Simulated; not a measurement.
# Au4Y6, r2SCAN: a self-consistent calculation at fixed positions

Program: an electronic-structure code (development build), plane waves with its own PAW datasets. The cell is strained, with displaced atoms. It was generated, and needn't be a real material.

## Input

Lengths are in Å, energies in eV and positions fractional. Keys for the starting density, mixing and convergence are left out.

```yaml
crystal:
  lattice:
    - [7.962631, -0.116124, 0.047589]
    - [-0.116124, 8.124714, -0.112532]
    - [0.023071, -0.054555, 3.9311]
  atoms:
    - { symbol: Au, position: [0.655312, 0.154203, 0.060858] }
    - { symbol: Au, position: [0.871766, 0.648691, 0.958643] }
    - { symbol: Au, position: [0.379393, 0.882994, 0.998736] }
    - { symbol: Au, position: [0.095164, 0.335384, 0.997817] }
    - { symbol: "Y", position: [0.977708, 0.994043, 0.042304] }
    - { symbol: "Y", position: [0.517543, 0.495423, 0.005934] }
    - { symbol: "Y", position: [0.175115, 0.683588, 0.515807] }
    - { symbol: "Y", position: [0.328365, 0.18646, 0.511242] }
    - { symbol: "Y", position: [0.813927, 0.352492, 0.482386] }
    - { symbol: "Y", position: [0.704656, 0.837636, 0.508464] }
kpoints:
  mp_grid: { grid: [3, 3, 5], shift: [0.0, 0.5, 0.5] }
magnetization:
  spin_polarized: false
scf:
  occupations: { method: fermi_dirac }
  lower_state_search: "off"
hamiltonian:
  pseudopotentials: { kind: paw }
  xc: r2scan
basis:
  ecutwfc: 500
```

## Result

- Free energy: -75818.7042 eV per cell, -7581.8704 eV per atom (its zero depends on the PAW datasets)
- Energy extrapolated to zero smearing: -75818.5281 eV per cell
- Valence electrons: 142
- k-points at the start of the run: 23
- Spin: not polarised

Electrons near each atom are the smooth valence density's integral over a sphere (radii in Å: Au 1.40, Y 1.40). The spheres may overlap, only waves up to 11 Å⁻¹ are summed, and the values aren't ionic charges.

| Atom | Electrons |
|---|---|
| Au 1 | 18.03 |
| Au 2 | 18.05 |
| Au 3 | 17.88 |
| Au 4 | 17.94 |
| Y 5 | 8.92 |
| Y 6 | 8.84 |
| Y 7 | 8.75 |
| Y 8 | 8.76 |
| Y 9 | 8.95 |
| Y 10 | 8.88 |

Long-wave Fourier components of the smooth valence density, as its integral over the cell times exp(-iG·r), in electrons:

| h k l | d, Å | Re | Im |
|---|---|---|---|
| 0 1 0 | 8.120 | 2.69 | -3.19 |
| 1 0 0 | 7.960 | 4.96 | 8.79 |
| 1 -1 0 | 5.767 | -17.9 | -3.22 |
| 1 1 0 | 5.604 | -16.5 | -2.87 |
| 0 2 0 | 4.060 | -15.8 | 3.58 |
| 2 0 0 | 3.980 | -5.03 | 3.82 |
| 0 0 1 | 3.930 | 41.8 | -2.59 |
| 1 -2 0 | 3.659 | -22.8 | 1.60 |
| 2 -1 0 | 3.615 | 20.7 | 5.26 |
| 0 1 -1 | 3.576 | 10.7 | 3.22 |
| 1 2 0 | 3.575 | 10.4 | -0.32 |
| 1 0 1 | 3.540 | 5.97 | 7.27 |
| 2 1 0 | 3.534 | -29.6 | 2.83 |
| 1 0 -1 | 3.508 | -0.71 | 0.02 |

This state isn't known to be the ground state.
